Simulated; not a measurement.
# Co2P2S2, LDA: a self-consistent calculation at fixed positions

Program: an electronic-structure code (development build), plane waves with its own PAW datasets. The cell is a known structure type with other elements put in, then strained and with its atoms displaced. It was generated, and needn't be a real material.

## Input

Lengths are in Å, energies in eV and positions fractional. Keys for the starting density, mixing and convergence are left out.

```yaml
crystal:
  lattice:
    - [4.445855, -0.000921, -0.000248]
    - [-0.001106, 5.339025, 0.000509]
    - [-0.000183, 0.000314, 3.290537]
  atoms:
    - { symbol: Co, position: [0.297097, 0.995228, 0.004461], spin: 3, spin_axis: [-0.70885, -0.23425, -0.66533] }
    - { symbol: Co, position: [0.722771, 0.48606, 0.525082], spin: 3, spin_axis: [-0.41745, -0.21485, -0.88294] }
    - { symbol: P, position: [0.052234, 0.365618, 0.04351] }
    - { symbol: P, position: [0.937996, 0.871417, 0.463343] }
    - { symbol: S, position: [0.44227, 0.638527, 0.974871] }
    - { symbol: S, position: [0.544765, 0.131768, 0.506552] }
kpoints:
  mp_grid: { grid: [4, 4, 6], shift: [0.0, 0.5, 0.0] }
magnetization:
  noncollinear: true
  spin_orbit: false
scf:
  occupations: { method: fermi_dirac, width: 0.127 }
hamiltonian:
  pseudopotentials: { kind: paw }
  xc: lda
basis:
  ecutwfc: 420
```

## Result

- Free energy: -13319.9358 eV per cell, -2219.9893 eV per atom (its zero depends on the PAW datasets)
- Energy extrapolated to zero smearing: -13319.8961 eV per cell
- Valence electrons: 56
- k-points at the start of the run: 48
- Spin: spinor wavefunctions, with every site's spin moment under 0.01 μB

Electrons near each atom are the smooth valence density's integral over a sphere (radii in Å: Co 1.39, P 1.39, S 1.32). The spheres may overlap, only waves up to 11 Å⁻¹ are summed, and the values aren't ionic charges.

| Atom | Electrons |
|---|---|
| Co 1 | 17.93 |
| Co 2 | 17.75 |
| P 3 | 4.69 |
| P 4 | 4.63 |
| S 5 | 5.83 |
| S 6 | 5.93 |

Long-wave Fourier components of the smooth valence density, as its integral over the cell times exp(-iG·r), in electrons:

| h k l | d, Å | Re | Im |
|---|---|---|---|
| 0 1 0 | 5.339 | 0.28 | -0.84 |
| 1 0 0 | 4.446 | -8.66 | 0.29 |
| 1 -1 0 | 3.417 | -3.66 | -23.7 |
| 1 1 0 | 3.416 | 0.12 | -23.7 |
| 0 0 1 | 3.291 | 0.12 | 1.29 |
| 0 1 1 | 2.801 | 19.2 | 0.31 |
| 0 1 -1 | 2.801 | 19.3 | 5.08 |
| 0 2 0 | 2.670 | 22.8 | 1.29 |
| 1 0 -1 | 2.645 | 0.69 | -23.7 |
| 1 0 1 | 2.645 | -3.45 | -26.0 |
| 1 -1 -1 | 2.370 | -5.00 | 3.49 |
| 1 -1 1 | 2.370 | -2.30 | 3.85 |
| 1 1 1 | 2.370 | -3.17 | -2.53 |
| 1 1 -1 | 2.370 | -6.11 | -4.20 |

This state isn't known to be the ground state.
